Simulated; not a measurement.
# B8W4, PBE: a self-consistent calculation at fixed positions

Program: an electronic-structure code (development build), plane waves with its own PAW datasets. The cell is a slab in vacuum. It was generated, and needn't be a real material.

## Input

Lengths are in Å, energies in eV and positions fractional. Keys for the starting density, mixing and convergence are left out.

```yaml
crystal:
  lattice:
    - [2.98699, 0.0, 0.0]
    - [1.723936, -27.865059, 0.0]
    - [0.0, 0.0, 13.366623]
  atoms:
    - { symbol: B, position: [0.43296, 0.185105, 0.038848] }
    - { symbol: B, position: [0.724006, 0.438409, 0.046239] }
    - { symbol: B, position: [0.562721, 0.957582, 0.073183] }
    - { symbol: B, position: [0.880487, 0.207337, 0.091659] }
    - { symbol: B, position: [0.449738, 0.075436, 0.039872] }
    - { symbol: B, position: [0.878784, 0.318984, 0.075171] }
    - { symbol: B, position: [0.090863, 0.82554, 0.036508] }
    - { symbol: B, position: [0.264807, 0.56852, 0.090764] }
    - { symbol: W, position: [0.344624, 0.267147, 0.018918] }
    - { symbol: W, position: [0.733766, 0.515456, 0.023589] }
    - { symbol: W, position: [0.555394, 0.879658, 0.084743] }
    - { symbol: W, position: [0.967837, 0.123939, 0.097616] }
kpoints:
  mp_grid: { grid: [6, 1, 1], shift: [0.0, 0.5, 0.0] }
magnetization:
  spin_polarized: false
scf:
  occupations: { method: fermi_dirac }
  lower_state_search: "off"
hamiltonian:
  pseudopotentials: { kind: paw }
  xc: pbe
basis:
  ecutwfc: 420
```

## Result

- Free energy: -42753.1526 eV per cell, -3562.7627 eV per atom (its zero depends on the PAW datasets)
- Energy extrapolated to zero smearing: -42752.8859 eV per cell
- Valence electrons: 80
- k-points at the start of the run: 4
- Spin: not polarised

Electrons near each atom are the smooth valence density's integral over a sphere (radii in Å: B 1.15, W 1.40). The spheres may overlap, only waves up to 11 Å⁻¹ are summed, and the values aren't ionic charges.

| Atom | Electrons |
|---|---|
| B 1 | 2.98 |
| B 2 | 2.17 |
| B 3 | 2.16 |
| B 4 | 2.92 |
| B 5 | 2.50 |
| B 6 | 2.42 |
| B 7 | 2.39 |
| B 8 | 2.32 |
| W 9 | 12.36 |
| W 10 | 12.24 |
| W 11 | 12.27 |
| W 12 | 12.42 |

Long-wave Fourier components of the smooth valence density, as its integral over the cell times exp(-iG·r), in electrons:

| h k l | d, Å | Re | Im |
|---|---|---|---|
| 0 1 0 | 27.865 | 6.80 | -18.8 |
| 0 2 0 | 13.932 | 1.16 | 0.21 |
| 0 0 1 | 13.367 | 70.4 | -26.8 |
| 0 1 1 | 12.052 | -0.80 | -25.3 |
| 0 1 -1 | 12.052 | 8.32 | -8.68 |
| 0 2 1 | 9.646 | -0.35 | 0.00 |
| 0 2 -1 | 9.646 | 2.16 | 1.87 |
| 0 3 0 | 9.288 | -29.6 | 19.1 |
| 0 3 1 | 7.628 | -21.8 | 28.9 |
| 0 3 -1 | 7.628 | -29.6 | 6.61 |
| 0 4 0 | 6.966 | -2.01 | -8.83 |
| 0 0 2 | 6.683 | 47.2 | -41.9 |
| 0 1 2 | 6.499 | -10.4 | -24.8 |
| 0 1 -2 | 6.499 | 3.66 | -0.49 |

This state isn't known to be the ground state.
